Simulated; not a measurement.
# In2B2Au8, a composed functional: a self-consistent calculation at fixed positions

Program: an electronic-structure code (development build), plane waves with its own PAW datasets. The cell is a known structure type with other elements put in, then strained and with its atoms displaced. It was generated, and needn't be a real material.

## Input

Lengths are in Å, energies in eV and positions fractional. Keys for the starting density, mixing and convergence are left out.

```yaml
crystal:
  lattice:
    - [5.774721, 0.012056, -0.060247]
    - [0.013525, 6.646972, -0.07467]
    - [-0.163675, -0.062778, 5.529816]
  atoms:
    - { symbol: In, position: [0.242429, 0.320537, 0.510523] }
    - { symbol: In, position: [0.746305, 0.674502, 0.492409] }
    - { symbol: B, position: [0.248996, 0.830952, 0.006417] }
    - { symbol: B, position: [0.73664, 0.173579, 0.998171] }
    - { symbol: Au, position: [0.902061, 0.392308, 0.268975] }
    - { symbol: Au, position: [0.599998, 0.378068, 0.751568] }
    - { symbol: Au, position: [0.101721, 0.620953, 0.738803] }
    - { symbol: Au, position: [0.390143, 0.607373, 0.256388] }
    - { symbol: Au, position: [0.440441, 0.11034, 0.205787] }
    - { symbol: Au, position: [0.060128, 0.103288, 0.777572] }
    - { symbol: Au, position: [0.567412, 0.885992, 0.787605] }
    - { symbol: Au, position: [0.942506, 0.905568, 0.225266] }
kpoints:
  mp_grid: { grid: [3, 3, 3], shift: [0.0, 0.0, 0.5] }
magnetization:
  spin_polarized: false
scf:
  occupations: { method: methfessel_paxton, width: 0.2177 }
  lower_state_search: "off"
hamiltonian:
  pseudopotentials: { kind: paw }
  xc: { exchange: { rpw86: 0.26, pbe: 0.74 }, correlation: lda }
basis:
  ecutwfc: 420
```

## Result

- Free energy: -117746.5195 eV per cell, -9812.2100 eV per atom (its zero depends on the PAW datasets)
- Energy extrapolated to zero smearing: -117746.5184 eV per cell
- Valence electrons: 184
- k-points at the start of the run: 14
- Spin: not polarised

Electrons near each atom are the smooth valence density's integral over a sphere (radii in Å: In 1.40, B 1.15, Au 1.40). The spheres may overlap, only waves up to 11 Å⁻¹ are summed, and the values aren't ionic charges.

| Atom | Electrons |
|---|---|
| In 1 | 12.36 |
| In 2 | 12.33 |
| B 3 | 2.87 |
| B 4 | 2.93 |
| Au 5 | 18.14 |
| Au 6 | 18.10 |
| Au 7 | 18.10 |
| Au 8 | 18.07 |
| Au 9 | 18.02 |
| Au 10 | 18.01 |
| Au 11 | 18.02 |
| Au 12 | 17.97 |

Long-wave Fourier components of the smooth valence density, as its integral over the cell times exp(-iG·r), in electrons:

| h k l | d, Å | Re | Im |
|---|---|---|---|
| 0 1 0 | 6.646 | -5.26 | -0.76 |
| 1 0 0 | 5.770 | 1.09 | -0.63 |
| 0 0 1 | 5.527 | -6.80 | 0.36 |
| 1 1 0 | 4.364 | -3.12 | 1.63 |
| 1 -1 0 | 4.350 | 5.14 | 0.22 |
| 0 1 -1 | 4.297 | 22.8 | -1.54 |
| 0 1 1 | 4.203 | 21.9 | 0.39 |
| 1 0 -1 | 4.074 | -4.25 | 0.51 |
| 1 0 1 | 3.914 | -4.91 | -0.78 |
| 1 1 -1 | 3.503 | 12.4 | 1.49 |
| 1 -1 -1 | 3.444 | -12.8 | -1.73 |
| 1 -1 1 | 3.393 | -15.5 | -0.92 |
| 1 1 1 | 3.353 | 15.5 | 1.40 |
| 0 2 0 | 3.323 | 7.05 | -0.60 |

This state isn't known to be the ground state.
